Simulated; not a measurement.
# TaGa3, a composed functional: a self-consistent calculation at fixed positions

Program: an electronic-structure code (development build), plane waves with its own PAW datasets. The cell matches entry 1561490 of the Crystallography Open Database, at 1.020 times its volume per atom.

## Input

Lengths are in Å, energies in eV and positions fractional. Keys for the starting density, mixing and convergence are left out.

```yaml
crystal:
  lattice:
    - [-1.89706253, 1.89706253, 4.39205581]
    - [1.89706253, -1.89706253, 4.39205581]
    - [1.89706253, 1.89706253, -4.39205581]
  atoms:
    - { symbol: Ta, position: [0.0, 0.0, 0.0] }
    - { symbol: Ga, position: [0.5, 0.5, 0.0] }
    - { symbol: Ga, position: [0.25, 0.75, 0.5] }
    - { symbol: Ga, position: [0.75, 0.25, 0.5] }
kpoints:
  mp_grid: { grid: [5, 5, 7], shift: [0.5, 0.5, 0.0] }
magnetization:
  spin_polarized: false
scf:
  occupations: { method: fermi_dirac, width: 0.0298 }
  lower_state_search: "off"
hamiltonian:
  pseudopotentials: { kind: paw }
  xc: { exchange: { rpbe: 0.45, pbe: 0.55 }, correlation: pbe }
basis:
  ecutwfc: 420
```

## Result

- Free energy: -21295.0734 eV per cell, -5323.7684 eV per atom (its zero depends on the PAW datasets)
- Energy extrapolated to zero smearing: -21295.0723 eV per cell
- Valence electrons: 52
- k-points at the start of the run: 54
- Spin: not polarised

Electrons near each atom are the smooth valence density's integral over a sphere (radii in Å: Ta 1.40, Ga 1.40). The spheres may overlap, only waves up to 11 Å⁻¹ are summed, and the values aren't ionic charges.

| Atom | Electrons |
|---|---|
| Ta 1 | 11.25 |
| Ga 2 | 12.31 |
| Ga 3 | 12.22 |
| Ga 4 | 12.22 |

Long-wave Fourier components of the smooth valence density, as its integral over the cell times exp(-iG·r), in electrons:

| h k l | d, Å | Re | Im |
|---|---|---|---|
| 1 1 -1 | 4.392 | -1.52 | 0.00 |
| 0 1 0 | 3.483 | -2.06 | 0.00 |
| 0 1 -1 | 3.483 | -2.06 | 0.00 |
| 1 0 0 | 3.483 | -2.06 | 0.00 |
| 1 0 -1 | 3.483 | -2.06 | 0.00 |
| 0 0 1 | 2.683 | -2.83 | 0.00 |
| 1 -1 0 | 2.683 | -2.85 | 0.00 |
| 1 2 -2 | 2.318 | -3.31 | 0.00 |
| 1 2 -1 | 2.318 | -3.31 | 0.00 |
| 2 1 -2 | 2.318 | -3.31 | 0.00 |
| 2 1 -1 | 2.318 | -3.31 | 0.00 |
| 0 2 -1 | 2.289 | 27.3 | 0.00 |
| 1 1 0 | 2.289 | 27.3 | 0.00 |
| 1 1 -2 | 2.289 | 27.3 | 0.00 |

This state isn't known to be the ground state.
